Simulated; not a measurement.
# In4Hf6Ga6, r2SCAN: a self-consistent calculation at fixed positions

Program: an electronic-structure code (development build), plane waves with its own PAW datasets. The cell is a known structure type with other elements put in, then strained and with its atoms displaced. It was generated, and needn't be a real material.

## Input

Lengths are in Å, energies in eV and positions fractional. Keys for the starting density, mixing and convergence are left out.

```yaml
crystal:
  lattice:
    - [4.019022, 6.965786, -0.006594]
    - [-4.04193, 6.979012, 0.004406]
    - [-0.007605, -0.000874, 5.566563]
  atoms:
    - { symbol: In, position: [0.375657, 0.296166, 0.000793] }
    - { symbol: In, position: [0.62409, 0.71994, 0.557777] }
    - { symbol: In, position: [0.645693, 0.721513, 0.026425] }
    - { symbol: In, position: [0.33043, 0.291892, 0.485238] }
    - { symbol: Hf, position: [0.237702, 0.748148, 0.237211] }
    - { symbol: Hf, position: [0.286414, 0.957815, 0.716557] }
    - { symbol: Hf, position: [0.95599, 0.271118, 0.197386] }
    - { symbol: Hf, position: [0.779677, 0.259411, 0.766328] }
    - { symbol: Hf, position: [0.756497, 0.976628, 0.202766] }
    - { symbol: Hf, position: [0.973026, 0.782555, 0.683034] }
    - { symbol: Ga, position: [0.597346, 0.391643, 0.188755] }
    - { symbol: Ga, position: [0.581939, 0.018444, 0.764648] }
    - { symbol: Ga, position: [0.991085, 0.598917, 0.250932] }
    - { symbol: Ga, position: [0.327261, 0.648929, 0.781985] }
    - { symbol: Ga, position: [0.419608, 0.960013, 0.249041] }
    - { symbol: Ga, position: [0.99408, 0.391575, 0.768613] }
kpoints:
  mp_grid: { grid: [3, 3, 3], shift: [0.5, 0.0, 0.5] }
magnetization:
  spin_polarized: false
scf:
  occupations: { method: fermi_dirac }
  lower_state_search: "off"
hamiltonian:
  pseudopotentials: { kind: paw }
  xc: r2scan
basis:
  ecutwfc: 500
```

## Result

- Free energy: -139582.0010 eV per cell, -8723.8751 eV per atom (its zero depends on the PAW datasets)
- Energy extrapolated to zero smearing: -139581.8499 eV per cell
- Valence electrons: 286
- k-points at the start of the run: 14
- Spin: not polarised

Electrons near each atom are the smooth valence density's integral over a sphere (radii in Å: In 1.40, Hf 1.40, Ga 1.40). The spheres may overlap, only waves up to 11 Å⁻¹ are summed, and the values aren't ionic charges.

| Atom | Electrons |
|---|---|
| In 1 | 11.76 |
| In 2 | 11.88 |
| In 3 | 11.94 |
| In 4 | 11.62 |
| Hf 5 | 23.87 |
| Hf 6 | 24.18 |
| Hf 7 | 23.97 |
| Hf 8 | 23.98 |
| Hf 9 | 23.99 |
| Hf 10 | 23.92 |
| Ga 11 | 12.41 |
| Ga 12 | 12.69 |
| Ga 13 | 12.28 |
| Ga 14 | 12.48 |
| Ga 15 | 12.68 |
| Ga 16 | 12.31 |

Long-wave Fourier components of the smooth valence density, as its integral over the cell times exp(-iG·r), in electrons:

| h k l | d, Å | Re | Im |
|---|---|---|---|
| 0 1 0 | 6.989 | 24.1 | 13.2 |
| 1 1 0 | 6.972 | 7.80 | -3.53 |
| 1 0 0 | 6.969 | 6.89 | 7.33 |
| 0 0 1 | 5.566 | 13.8 | 1.18 |
| 0 1 1 | 4.359 | -5.28 | -9.52 |
| 1 0 -1 | 4.355 | -9.52 | 16.3 |
| 1 1 -1 | 4.351 | -0.22 | -3.27 |
| 1 1 1 | 4.349 | 18.4 | -2.05 |
| 0 1 -1 | 4.349 | -5.80 | -24.7 |
| 1 0 1 | 4.344 | -1.93 | 14.0 |
| 1 2 0 | 4.032 | -36.3 | 2.95 |
| 1 -1 0 | 4.030 | -51.9 | 6.50 |
| 2 1 0 | 4.021 | -8.08 | -2.44 |
| 0 2 0 | 3.494 | -47.0 | 35.7 |

This state isn't known to be the ground state.
